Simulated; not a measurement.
# Li2B2H8Si, a composed functional: a self-consistent calculation at fixed positions

Program: an electronic-structure code (development build), plane waves with its own PAW datasets. The cell is a crystal's, with a point defect. It was generated, and needn't be a real material.

## Input

Lengths are in Å, energies in eV and positions fractional. Keys for the starting density, mixing and convergence are left out.

```yaml
crystal:
  lattice:
    - [2.30562, 4.015295, 0.000893]
    - [-2.344285, 4.037617, -0.005293]
    - [0.010071, -0.004135, 7.506133]
  atoms:
    - { symbol: Li, position: [0.320356, 0.347235, 0.997939] }
    - { symbol: Li, position: [0.657983, 0.668405, 0.495599] }
    - { symbol: B, position: [0.322562, 0.331514, 0.573302] }
    - { symbol: B, position: [0.667894, 0.658064, 0.073613] }
    - { symbol: H, position: [0.337588, 0.32815, 0.415352] }
    - { symbol: H, position: [0.673956, 0.663188, 0.926114] }
    - { symbol: H, position: [0.198387, 0.190904, 0.6282] }
    - { symbol: H, position: [0.801342, 0.403546, 0.124542] }
    - { symbol: H, position: [0.594103, 0.20814, 0.626405] }
    - { symbol: H, position: [0.79649, 0.800145, 0.130971] }
    - { symbol: H, position: [0.201537, 0.600171, 0.625342] }
    - { symbol: H, position: [0.399127, 0.797361, 0.125622] }
    - { symbol: Si, position: [0.733028, 0.155896, 0.288686] }
kpoints:
  mp_grid: { grid: [5, 5, 3], shift: [0.0, 0.0, 0.0] }
magnetization:
  spin_polarized: false
scf:
  occupations: { method: fermi_dirac }
  lower_state_search: "off"
hamiltonian:
  pseudopotentials: { kind: paw }
  xc:
    exchange: { pbe: { weight: 1.0, kappa: 1.027, mu: 0.1078 } }
    correlation: pbesol
basis:
  ecutwfc: 420
```

## Result

- Free energy: -1450.3958 eV per cell, -111.5689 eV per atom (its zero depends on the PAW datasets)
- Energy extrapolated to zero smearing: -1450.3419 eV per cell
- Valence electrons: 24
- k-points at the start of the run: 38
- Spin: not polarised

Electrons near each atom are the smooth valence density's integral over a sphere (radii in Å: Li 1.40, B 1.15, H 0.66, Si 1.40). The spheres may overlap, only waves up to 11 Å⁻¹ are summed, and the values aren't ionic charges.

| Atom | Electrons |
|---|---|
| Li 1 | 2.34 |
| Li 2 | 2.37 |
| B 3 | 3.84 |
| B 4 | 3.97 |
| H 5 | 0.80 |
| H 6 | 0.84 |
| H 7 | 0.81 |
| H 8 | 0.87 |
| H 9 | 0.80 |
| H 10 | 0.80 |
| H 11 | 0.80 |
| H 12 | 0.81 |
| Si 13 | 3.03 |

Long-wave Fourier components of the smooth valence density, as its integral over the cell times exp(-iG·r), in electrons:

| h k l | d, Å | Re | Im |
|---|---|---|---|
| 0 0 1 | 7.506 | -0.82 | -3.32 |
| 0 1 0 | 4.043 | -4.40 | -1.65 |
| 1 1 0 | 4.026 | -3.68 | 1.03 |
| 1 0 0 | 4.010 | -5.23 | 1.70 |
| 0 0 2 | 3.753 | 5.52 | -5.60 |
| 0 1 -1 | 3.564 | -1.57 | 3.19 |
| 0 1 1 | 3.556 | 0.42 | 1.73 |
| 1 1 -1 | 3.550 | 0.92 | -1.04 |
| 1 1 1 | 3.546 | -1.54 | -3.29 |
| 1 0 1 | 3.539 | 3.74 | 2.06 |
| 1 0 -1 | 3.534 | -3.74 | 1.49 |
| 0 1 -2 | 2.755 | -3.52 | -0.28 |
| 0 1 2 | 2.747 | -3.21 | 1.71 |
| 1 1 -2 | 2.747 | -3.07 | -1.75 |

This state isn't known to be the ground state.
